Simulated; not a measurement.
# Ge6Ti10, PBE: a self-consistent calculation at fixed positions

Program: an electronic-structure code (development build), plane waves with its own PAW datasets. The cell is strained, with displaced atoms. It was generated, and needn't be a real material.

## Input

Lengths are in Å, energies in eV and positions fractional. Keys for the starting density, mixing and convergence are left out.

```yaml
crystal:
  lattice:
    - [3.800977, 6.573062, -0.078178]
    - [-3.810566, 6.578598, -0.002959]
    - [-0.052125, -0.032462, 5.473644]
  atoms:
    - { symbol: Ge, position: [0.582288, 0.409089, 0.257735] }
    - { symbol: Ge, position: [0.59915, 0.995193, 0.760259] }
    - { symbol: Ge, position: [0.997792, 0.600436, 0.2434] }
    - { symbol: Ge, position: [0.398485, 0.595743, 0.746428] }
    - { symbol: Ge, position: [0.401236, 0.991779, 0.247417] }
    - { symbol: Ge, position: [0.010062, 0.397255, 0.764146] }
    - { symbol: Ti, position: [0.340368, 0.333317, 0.002596] }
    - { symbol: Ti, position: [0.686914, 0.662244, 0.492577] }
    - { symbol: Ti, position: [0.661312, 0.67511, 0.995254] }
    - { symbol: Ti, position: [0.348352, 0.324197, 0.514863] }
    - { symbol: Ti, position: [0.228584, 0.775097, 0.261883] }
    - { symbol: Ti, position: [0.233015, 0.988791, 0.747359] }
    - { symbol: Ti, position: [0.994485, 0.241661, 0.257074] }
    - { symbol: Ti, position: [0.756846, 0.229558, 0.724185] }
    - { symbol: Ti, position: [0.752835, 0.00376, 0.246329] }
    - { symbol: Ti, position: [0.988145, 0.768125, 0.763228] }
kpoints:
  mp_grid: { grid: [3, 3, 4], shift: [0.0, 0.5, 0.0] }
magnetization:
  spin_polarized: false
scf:
  occupations: { method: fermi_dirac }
  lower_state_search: "off"
hamiltonian:
  pseudopotentials: { kind: paw }
  xc: pbe
basis:
  ecutwfc: 420
```

## Result

- Free energy: -50776.5856 eV per cell, -3173.5366 eV per atom (its zero depends on the PAW datasets)
- Energy extrapolated to zero smearing: -50776.3151 eV per cell
- Valence electrons: 204
- k-points at the start of the run: 19
- Spin: not polarised

Electrons near each atom are the smooth valence density's integral over a sphere (radii in Å: Ge 1.40, Ti 1.40). The spheres may overlap, only waves up to 11 Å⁻¹ are summed, and the values aren't ionic charges.

| Atom | Electrons |
|---|---|
| Ge 1 | 13.26 |
| Ge 2 | 13.32 |
| Ge 3 | 13.22 |
| Ge 4 | 13.21 |
| Ge 5 | 13.23 |
| Ge 6 | 13.19 |
| Ti 7 | 11.10 |
| Ti 8 | 11.04 |
| Ti 9 | 11.08 |
| Ti 10 | 11.09 |
| Ti 11 | 10.77 |
| Ti 12 | 10.74 |
| Ti 13 | 10.70 |
| Ti 14 | 10.74 |
| Ti 15 | 10.77 |
| Ti 16 | 10.78 |

Long-wave Fourier components of the smooth valence density, as its integral over the cell times exp(-iG·r), in electrons:

| h k l | d, Å | Re | Im |
|---|---|---|---|
| 0 1 0 | 6.592 | -10.8 | 1.45 |
| 1 0 0 | 6.582 | -13.8 | 0.63 |
| 1 1 0 | 6.575 | -12.9 | 2.67 |
| 0 0 1 | 5.473 | -0.17 | 0.44 |
| 1 0 -1 | 4.256 | 0.08 | -1.49 |
| 0 1 1 | 4.233 | 1.27 | 2.74 |
| 1 1 -1 | 4.232 | -2.12 | 1.29 |
| 0 1 -1 | 4.189 | -0.47 | 2.03 |
| 1 1 1 | 4.181 | -6.53 | 0.80 |
| 1 0 1 | 4.162 | 1.23 | -0.94 |
| 1 -1 0 | 3.805 | -6.60 | -1.21 |
| 1 2 0 | 3.801 | -4.77 | -3.08 |
| 2 1 0 | 3.796 | -11.3 | -6.47 |
| 0 2 0 | 3.296 | 2.42 | 3.44 |

This state isn't known to be the ground state.
